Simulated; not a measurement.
# Ca2Sb2Cu2, r2SCAN: a self-consistent calculation at fixed positions

Program: an electronic-structure code (development build), plane waves with its own PAW datasets. The cell is strained, with displaced atoms. It was generated, and needn't be a real material.

## Input

Lengths are in Å, energies in eV and positions fractional. Keys for the starting density, mixing and convergence are left out.

```yaml
crystal:
  lattice:
    - [4.553956, 0.001701, 0.017012]
    - [-2.275505, 3.945384, -0.018239]
    - [0.031134, -0.020568, 8.347243]
  atoms:
    - { symbol: Ca, position: [0.023552, 0.01931, 0.998348] }
    - { symbol: Ca, position: [0.025397, 0.996534, 0.50882] }
    - { symbol: Sb, position: [0.331776, 0.660841, 0.757267] }
    - { symbol: Sb, position: [0.68671, 0.338077, 0.233211] }
    - { symbol: Cu, position: [0.33788, 0.684251, 0.240941] }
    - { symbol: Cu, position: [0.644794, 0.298017, 0.742587] }
kpoints:
  mp_grid: { grid: [5, 5, 2], shift: [0.5, 0.5, 0.5] }
magnetization:
  spin_polarized: false
scf:
  occupations: { method: fermi_dirac }
  lower_state_search: "off"
hamiltonian:
  pseudopotentials: { kind: paw }
  xc: r2scan
basis:
  ecutwfc: 500
```

## Result

- Free energy: -29908.5465 eV per cell, -4984.7577 eV per atom (its zero depends on the PAW datasets)
- Energy extrapolated to zero smearing: -29908.5442 eV per cell
- Valence electrons: 88
- k-points at the start of the run: 25
- Spin: not polarised

Electrons near each atom are the smooth valence density's integral over a sphere (radii in Å: Ca 1.40, Sb 1.40, Cu 1.40). The spheres may overlap, only waves up to 11 Å⁻¹ are summed, and the values aren't ionic charges.

| Atom | Electrons |
|---|---|
| Ca 1 | 8.36 |
| Ca 2 | 8.30 |
| Sb 3 | 13.29 |
| Sb 4 | 13.27 |
| Cu 5 | 18.46 |
| Cu 6 | 18.48 |

Long-wave Fourier components of the smooth valence density, as the integral over the cell of the density times exp(-iG·r), in electrons:

| h k l | d, Å | Re | Im |
|---|---|---|---|
| 0 0 1 | 8.347 | 2.31 | 0.64 |
| 0 0 2 | 4.173 | -40.8 | -5.37 |
| 0 1 0 | 3.946 | -9.34 | -1.35 |
| 1 0 0 | 3.946 | -14.6 | -2.54 |
| 1 -1 0 | 3.943 | -16.5 | -0.67 |
| 1 -1 1 | 3.578 | 7.72 | 3.26 |
| 0 1 -1 | 3.574 | -13.0 | -1.89 |
| 1 0 1 | 3.573 | -7.96 | -2.76 |
| 1 0 -1 | 3.562 | 6.73 | 1.39 |
| 0 1 1 | 3.561 | 11.0 | 2.05 |
| 1 -1 -1 | 3.553 | -9.36 | 0.44 |
| 1 -1 2 | 2.879 | 33.8 | 0.10 |
| 0 1 -2 | 2.874 | 31.4 | -1.13 |
| 1 0 2 | 2.873 | 36.1 | 0.45 |

This state isn't known to be the ground state.
